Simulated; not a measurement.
# Ti2Ge4, LDA with spin-orbit coupling: a self-consistent calculation at fixed positions

Program: an electronic-structure code (development build), plane waves with its own PAW datasets. The cell is strained, with displaced atoms. It was generated, and needn't be a real material.

## Input

Lengths are in Å, energies in eV and positions fractional. Keys for the starting density, mixing and convergence are left out.

```yaml
crystal:
  lattice:
    - [0.243692, 2.519012, 4.215013]
    - [-0.013684, -2.608885, 4.267615]
    - [4.477639, 2.790726, 0.092316]
  atoms:
    - { symbol: Ti, position: [0.989824, 0.003241, 0.997408], spin: 1, spin_axis: [0.84853, 0.52885, 0.01749] }
    - { symbol: Ti, position: [0.221558, 0.314912, 0.478289], spin: 1, spin_axis: [0.84853, 0.52885, 0.01749] }
    - { symbol: Ge, position: [0.66969, 0.37414, 0.676] }
    - { symbol: Ge, position: [0.332422, 0.677016, 0.338648] }
    - { symbol: Ge, position: [0.585812, 0.890259, 0.803624] }
    - { symbol: Ge, position: [0.922354, 0.598935, 0.177695] }
kpoints:
  mp_grid: { grid: [5, 5, 4], shift: [0.0, 0.5, 0.0] }
magnetization:
  noncollinear: true
  spin_orbit: true
scf:
  occupations: { method: fermi_dirac }
hamiltonian:
  pseudopotentials: { kind: paw_fr }
  xc: lda
basis:
  ecutwfc: 420
```

## Result

- Free energy: -21765.6982 eV per cell, -3627.6164 eV per atom (its zero depends on the PAW datasets)
- Energy extrapolated to zero smearing: -21765.6586 eV per cell
- Valence electrons: 80
- k-points at the start of the run: 100
- Spin: spinor wavefunctions, with every site's spin moment under 0.01 μB

Electrons near each atom are the smooth valence density's integral over a sphere (radii in Å: Ti 1.40, Ge 1.40). The spheres may overlap, only waves up to 11 Å⁻¹ are summed, and the values aren't ionic charges.

| Atom | Electrons |
|---|---|
| Ti 1 | 11.06 |
| Ti 2 | 11.21 |
| Ge 3 | 13.26 |
| Ge 4 | 13.25 |
| Ge 5 | 13.33 |
| Ge 6 | 13.20 |

Long-wave Fourier components of the smooth valence density, as its integral over the cell times exp(-iG·r), in electrons:

| h k l | d, Å | Re | Im |
|---|---|---|---|
| 0 0 1 | 4.327 | -2.30 | -0.07 |
| 1 1 0 | 4.236 | 0.00 | -1.45 |
| 1 0 1 | 4.062 | -5.08 | -3.88 |
| 0 1 -1 | 4.037 | 3.90 | -2.66 |
| 0 1 0 | 3.846 | -7.80 | 7.24 |
| 1 0 0 | 3.701 | -0.26 | 2.83 |
| 1 1 1 | 3.115 | 2.52 | 1.05 |
| 1 1 -1 | 2.946 | -7.00 | -0.54 |
| 1 -1 1 | 2.553 | 1.46 | -1.76 |
| 1 0 2 | 2.540 | 28.1 | -23.7 |
| 0 1 -2 | 2.485 | 18.0 | -23.4 |
| 2 1 1 | 2.416 | -4.13 | 9.20 |
| 1 2 -1 | 2.400 | -3.38 | 3.55 |
| 1 2 0 | 2.399 | -0.65 | -3.56 |

This state isn't known to be the ground state.
